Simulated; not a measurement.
# Sb3Se3As, r2SCAN: a self-consistent calculation at fixed positions

Program: an electronic-structure code (development build), plane waves with its own PAW datasets. The cell is a crystal's, with a point defect. It was generated, and needn't be a real material.

## Input

Lengths are in Å, energies in eV and positions fractional. Keys for the starting density, mixing and convergence are left out.

```yaml
crystal:
  lattice:
    - [4.935721, 2.722043, 2.459786]
    - [-5.01229, 2.906809, 2.396958]
    - [0.121727, -5.695169, 2.508266]
  atoms:
    - { symbol: Sb, position: [0.238796, 0.204664, 0.591447] }
    - { symbol: Sb, position: [0.58384, 0.208315, 0.194597] }
    - { symbol: Se, position: [0.216925, 0.602043, 0.211041] }
    - { symbol: Se, position: [0.661017, 0.626302, 0.026871] }
    - { symbol: Se, position: [0.025125, 0.665034, 0.638379] }
    - { symbol: Sb, position: [0.646633, 0.047901, 0.65676] }
    - { symbol: As, position: [0.760723, 0.757626, 0.772001] }
kpoints:
  mp_grid: { grid: [3, 3, 3], shift: [0.0, 0.5, 0.5] }
magnetization:
  spin_polarized: false
scf:
  occupations: { method: fermi_dirac }
  lower_state_search: "off"
hamiltonian:
  pseudopotentials: { kind: paw }
  xc: r2scan
basis:
  ecutwfc: 500
```

## Result

- Free energy: -40791.1046 eV per cell, -5827.3007 eV per atom (its zero depends on the PAW datasets)
- Energy extrapolated to zero smearing: -40791.0138 eV per cell
- Valence electrons: 108
- k-points at the start of the run: 14
- Spin: not polarised

Electrons near each atom are the smooth valence density's integral over a sphere (radii in Å: Sb 1.40, Se 1.40, As 1.40). The spheres may overlap, only waves up to 11 Å⁻¹ are summed, and the values aren't ionic charges.

| Atom | Electrons |
|---|---|
| Sb 1 | 12.79 |
| Sb 2 | 12.78 |
| Se 3 | 14.69 |
| Se 4 | 15.12 |
| Se 5 | 15.09 |
| Sb 6 | 13.09 |
| As 7 | 14.76 |

Long-wave Fourier components of the smooth valence density, as its integral over the cell times exp(-iG·r), in electrons:

| h k l | d, Å | Re | Im |
|---|---|---|---|
| 0 0 1 | 5.617 | -3.05 | 13.0 |
| 0 1 0 | 5.574 | -9.11 | 16.0 |
| 1 0 0 | 5.554 | -7.13 | 12.6 |
| 0 1 -1 | 5.006 | -2.09 | -2.65 |
| 1 -1 0 | 4.971 | 0.38 | -8.59 |
| 1 0 -1 | 4.848 | 2.59 | 4.20 |
| 1 -1 1 | 3.787 | 14.2 | 19.1 |
| 1 -1 -1 | 3.662 | 5.53 | -15.8 |
| 1 1 -1 | 3.654 | 8.64 | 14.4 |
| 1 0 1 | 3.417 | -28.4 | 26.7 |
| 0 1 1 | 3.374 | -24.4 | 24.4 |
| 1 1 0 | 3.357 | -22.5 | 26.3 |
| 0 1 -2 | 3.001 | 0.37 | -6.11 |
| 0 2 -1 | 2.981 | 5.11 | 5.86 |

This state isn't known to be the ground state.
